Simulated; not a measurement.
# Ba4Sb3In2, PBE: a self-consistent calculation at fixed positions

Program: an electronic-structure code (development build), plane waves with its own PAW datasets. The cell is a crystal's, with a point defect. It was generated, and needn't be a real material.

## Input

Lengths are in Å, energies in eV and positions fractional. Keys for the starting density, mixing and convergence are left out.

```yaml
crystal:
  lattice:
    - [-0.06518, 0.063323, 7.366487]
    - [7.512258, -3.700438, 3.584345]
    - [7.605499, 3.755581, -3.716706]
  atoms:
    - { symbol: Ba, position: [0.297912, 0.036642, 0.672698] }
    - { symbol: Ba, position: [0.666077, 0.995199, 0.295618] }
    - { symbol: Ba, position: [0.139819, 0.682748, 0.021983] }
    - { symbol: Ba, position: [0.766955, 0.386971, 0.9103] }
    - { symbol: Sb, position: [0.264316, 0.822073, 0.398616] }
    - { symbol: Sb, position: [0.674488, 0.197453, 0.566203] }
    - { symbol: Sb, position: [0.802546, 0.579791, 0.16653] }
    - { symbol: In, position: [0.332177, 0.479548, 0.51841] }
    - { symbol: In, position: [0.772403, 0.501746, 0.525591] }
kpoints:
  mp_grid: { grid: [4, 3, 3], shift: [0.5, 0.0, 0.0] }
magnetization:
  spin_polarized: false
scf:
  occupations: { method: fermi_dirac }
  lower_state_search: "off"
hamiltonian:
  pseudopotentials: { kind: paw }
  xc: pbe
basis:
  ecutwfc: 420
```

## Result

- Free energy: -54451.5838 eV per cell, -6050.1760 eV per atom (its zero depends on the PAW datasets)
- Energy extrapolated to zero smearing: -54451.4848 eV per cell
- Valence electrons: 111
- k-points at the start of the run: 18
- Spin: not polarised

Electrons near each atom are the smooth valence density's integral over a sphere (radii in Å: Ba 1.40, Sb 1.40, In 1.40). The spheres may overlap, only waves up to 11 Å⁻¹ are summed, and the values aren't ionic charges.

| Atom | Electrons |
|---|---|
| Ba 1 | 7.32 |
| Ba 2 | 7.30 |
| Ba 3 | 7.32 |
| Ba 4 | 7.37 |
| Sb 5 | 13.16 |
| Sb 6 | 13.21 |
| Sb 7 | 13.06 |
| In 8 | 11.63 |
| In 9 | 11.40 |

Long-wave Fourier components of the smooth valence density, as its integral over the cell times exp(-iG·r), in electrons:

| h k l | d, Å | Re | Im |
|---|---|---|---|
| 0 1 1 | 7.558 | 18.0 | 12.1 |
| 0 0 1 | 6.752 | -30.7 | -8.43 |
| 0 1 0 | 6.711 | -18.3 | 4.92 |
| 1 0 -1 | 6.667 | 14.9 | 11.6 |
| 1 1 0 | 6.575 | 13.1 | -6.59 |
| 1 0 0 | 5.308 | -6.81 | 12.7 |
| 1 1 -1 | 5.216 | -14.7 | -11.6 |
| 1 -1 -1 | 4.359 | 7.10 | -3.95 |
| 1 0 -2 | 4.329 | -17.7 | -3.38 |
| 1 1 1 | 4.329 | -15.4 | 2.34 |
| 1 2 0 | 4.258 | 12.5 | 6.37 |
| 0 1 2 | 4.200 | -30.3 | 7.30 |
| 1 -1 -2 | 4.193 | 0.81 | 5.38 |
| 0 2 1 | 4.171 | -9.85 | -8.05 |

This state isn't known to be the ground state.
